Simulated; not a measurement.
# Be2O2, PBE: a self-consistent calculation at fixed positions

Program: an electronic-structure code (development build), plane waves with its own PAW datasets. The cell is a known structure type with other elements put in, at an estimated volume, with no exact symmetry. It was generated, and needn't be a real material.

## Input

Lengths are in Å, energies in eV and positions fractional. Keys for the starting density, mixing and convergence are left out.

```yaml
crystal:
  lattice:
    - [2.78786228, -0.00234829, -0.00196026]
    - [-1.39596548, 2.41233502, 0.00299835]
    - [-0.00318178, 0.00378346, 4.52158691]
  atoms:
    - { symbol: Be, position: [0.353305, 0.677897, 0.012948] }
    - { symbol: Be, position: [0.683492, 0.357271, 0.499139] }
    - { symbol: O, position: [0.330759, 0.660086, 0.374428] }
    - { symbol: O, position: [0.656601, 0.328004, 0.879054] }
kpoints:
  mp_grid: { grid: [7, 7, 4], shift: [0.5, 0.5, 0.0] }
magnetization:
  spin_polarized: false
scf:
  occupations: { method: fermi_dirac }
  lower_state_search: "off"
hamiltonian:
  pseudopotentials: { kind: paw }
  xc: pbe
basis:
  ecutwfc: 420
```

## Result

- Free energy: -1326.2287 eV per cell, -331.5572 eV per atom (its zero depends on the PAW datasets)
- Energy extrapolated to zero smearing: -1326.2287 eV per cell
- Valence electrons: 16
- k-points at the start of the run: 99
- Spin: not polarised

Electrons near each atom are the smooth valence density's integral over a sphere (radii in Å: Be 1.31, O 0.95). The spheres may overlap, only waves up to 11 Å⁻¹ are summed, and the values aren't ionic charges.

| Atom | Electrons |
|---|---|
| Be 1 | 3.84 |
| Be 2 | 3.69 |
| O 3 | 5.88 |
| O 4 | 5.85 |

Long-wave Fourier components of the smooth valence density, as the integral over the cell of the density times exp(-iG·r), in electrons:

| h k l | d, Å | Re | Im |
|---|---|---|---|
| 0 0 1 | 4.522 | 0.13 | -0.19 |
| 1 -1 0 | 2.415 | -3.90 | 0.01 |
| 1 0 0 | 2.412 | -4.26 | -0.15 |
| 0 1 0 | 2.411 | -4.15 | -0.11 |
| 0 0 2 | 2.261 | 0.53 | 7.16 |
| 1 -1 -1 | 2.132 | -4.15 | -4.01 |
| 0 1 1 | 2.129 | 4.20 | -3.68 |
| 1 -1 1 | 2.129 | 4.10 | -3.89 |
| 1 0 -1 | 2.128 | 3.76 | 3.94 |
| 1 0 1 | 2.128 | -4.23 | 3.71 |
| 0 1 -1 | 2.126 | -3.88 | -4.08 |
| 1 -1 -2 | 1.652 | -0.04 | 1.96 |
| 0 1 2 | 1.651 | 0.02 | -2.33 |
| 1 0 -2 | 1.650 | -0.16 | 2.39 |

This state isn't known to be the ground state.
